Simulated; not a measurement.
# Zn3Sb2, r2SCAN: a self-consistent calculation at fixed positions

Program: an electronic-structure code (development build), plane waves with its own PAW datasets. The cell is a known structure type with other elements put in, then strained and with its atoms displaced. It was generated, and needn't be a real material.

## Input

Lengths are in Å, energies in eV and positions fractional. Keys for the starting density, mixing and convergence are left out.

```yaml
crystal:
  lattice:
    - [4.579538, -0.000772, 0.000267]
    - [-2.290437, 3.966442, 0.000458]
    - [0.000422, 0.00108, 7.240053]
  atoms:
    - { symbol: Zn, position: [0.3584, 0.705732, 0.639313] }
    - { symbol: Zn, position: [0.674737, 0.331917, 0.384994] }
    - { symbol: Sb, position: [0.298778, 0.662198, 0.223845] }
    - { symbol: Sb, position: [0.664942, 0.34961, 0.765433] }
    - { symbol: Zn, position: [0.994957, 0.012113, 0.016844] }
kpoints:
  mp_grid: { grid: [5, 5, 3], shift: [0.0, 0.0, 0.0] }
magnetization:
  spin_polarized: false
scf:
  occupations: { method: fermi_dirac, width: 0.0656 }
  lower_state_search: "off"
hamiltonian:
  pseudopotentials: { kind: paw }
  xc: r2scan
basis:
  ecutwfc: 500
```

## Result

- Free energy: -22974.4483 eV per cell, -4594.8897 eV per atom (its zero depends on the PAW datasets)
- Energy extrapolated to zero smearing: -22974.4306 eV per cell
- Valence electrons: 66
- k-points at the start of the run: 38
- Spin: not polarised

Electrons near each atom are the smooth valence density's integral over a sphere (radii in Å: Zn 1.40, Sb 1.40). The spheres may overlap, only waves up to 11 Å⁻¹ are summed, and the values aren't ionic charges.

| Atom | Electrons |
|---|---|
| Zn 1 | 11.02 |
| Zn 2 | 11.02 |
| Sb 3 | 13.06 |
| Sb 4 | 13.10 |
| Zn 5 | 10.83 |

Long-wave Fourier components of the smooth valence density, as its integral over the cell times exp(-iG·r), in electrons:

| h k l | d, Å | Re | Im |
|---|---|---|---|
| 0 0 1 | 7.240 | -0.90 | 0.13 |
| 1 -1 0 | 3.967 | -12.7 | -0.88 |
| 0 1 0 | 3.966 | -9.83 | 0.58 |
| 1 0 0 | 3.965 | -9.60 | 0.38 |
| 0 0 2 | 3.620 | -11.2 | -3.23 |
| 0 1 1 | 3.479 | 16.9 | -0.32 |
| 1 -1 -1 | 3.479 | 8.66 | 1.42 |
| 1 -1 1 | 3.479 | 20.4 | 3.05 |
| 1 0 1 | 3.478 | 7.63 | -6.71 |
| 0 1 -1 | 3.478 | 8.07 | 0.84 |
| 1 0 -1 | 3.478 | 21.8 | 2.72 |
| 0 1 2 | 2.674 | 33.6 | -5.84 |
| 1 -1 -2 | 2.674 | -0.38 | 0.75 |
| 1 0 2 | 2.674 | -2.29 | 2.34 |

This state isn't known to be the ground state.
